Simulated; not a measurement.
# F6PtMn, r2SCAN +U: a self-consistent calculation at fixed positions

Program: an electronic-structure code (development build), plane waves with its own PAW datasets. The cell matches entry 1536610 of the Crystallography Open Database, at 1.024 times its volume per atom.

## Input

Lengths are in Å, energies in eV and positions fractional. Keys for the starting density, mixing and convergence are left out.

```yaml
crystal:
  lattice:
    - [2.56495878, 1.48088323, 4.78052885]
    - [-2.56495878, 1.48088323, 4.78052885]
    - [0.0, -2.96175639, 4.78052885]
  atoms:
    - { symbol: F, position: [0.239, 0.649, 0.872] }
    - { symbol: F, position: [0.872, 0.239, 0.649] }
    - { symbol: F, position: [0.649, 0.872, 0.239] }
    - { symbol: F, position: [0.761, 0.351, 0.128] }
    - { symbol: F, position: [0.128, 0.761, 0.351] }
    - { symbol: F, position: [0.351, 0.128, 0.761] }
    - { symbol: Pt, position: [0.0, 0.0, 0.0] }
    - { symbol: Mn, position: [0.5, 0.5, 0.5] }
kpoints:
  mp_grid: { grid: [4, 4, 4], shift: [0.5, 0.5, 0.5] }
magnetization:
  spin_polarized: true
scf:
  occupations: { method: fermi_dirac, width: 0.0577 }
hamiltonian:
  pseudopotentials: { kind: paw }
  xc: r2scan
  hubbard:
    projectors: all-electron-ortho-atomic
    sites: [{ species: Mn, l: d, u_eff: 1.24 }]
basis:
  ecutwfc: 500
```

## Result

- Free energy: -21298.3758 eV per cell, -2662.2970 eV per atom (its zero depends on the PAW datasets)
- Energy extrapolated to zero smearing: -21298.3758 eV per cell
- Valence electrons: 75
- k-points at the start of the run: 12
- Spin: collinear
- Total spin moment of the cell: about 5.0 μB

Electrons near each atom are the smooth valence density's integral over a sphere (radii in Å: F 0.96, Pt 1.40, Mn 1.40). The spheres may overlap, only waves up to 11 Å⁻¹ are summed, and the values aren't ionic charges. The spin moments are the program's own, from other spheres that don't overlap.

| Atom | Electrons | Spin moment, μB |
|---|---|---|
| F 1 | 6.78 | 0.02 |
| F 2 | 6.78 | 0.02 |
| F 3 | 6.78 | 0.02 |
| F 4 | 6.78 | 0.02 |
| F 5 | 6.78 | 0.02 |
| F 6 | 6.78 | 0.02 |
| Pt 7 | 17.80 | 0.09 |
| Mn 8 | 14.18 | 4.16 |

Eigenvalues of the Hubbard occupation matrices (spin up; spin down):

- Mn 8 3d: 0.96 0.96 1.00 1.00 1.00; 0.03 0.03 0.03 0.07 0.07

Long-wave Fourier components of the smooth valence density, as its integral over the cell times exp(-iG·r), in electrons:

| h k l | d, Å | Re | Im |
|---|---|---|---|
| 1 1 1 | 4.780 | 4.12 | 0.00 |
| 0 0 1 | 4.244 | 3.50 | 0.00 |
| 0 1 0 | 4.244 | 3.50 | 0.00 |
| 1 0 0 | 4.244 | 3.50 | 0.00 |
| 0 1 1 | 3.777 | 30.3 | 0.00 |
| 1 0 1 | 3.777 | 30.3 | 0.00 |
| 1 1 0 | 3.777 | 30.3 | 0.00 |
| 1 1 2 | 2.790 | 14.3 | 0.00 |
| 1 2 1 | 2.790 | 14.3 | 0.00 |
| 2 1 1 | 2.790 | 14.3 | 0.00 |
| 1 -1 0 | 2.565 | 5.06 | 0.00 |
| 0 1 -1 | 2.565 | 5.06 | 0.00 |
| 1 0 -1 | 2.565 | 5.06 | 0.00 |
| 1 2 2 | 2.410 | -1.48 | 0.00 |

This state isn't known to be the ground state.
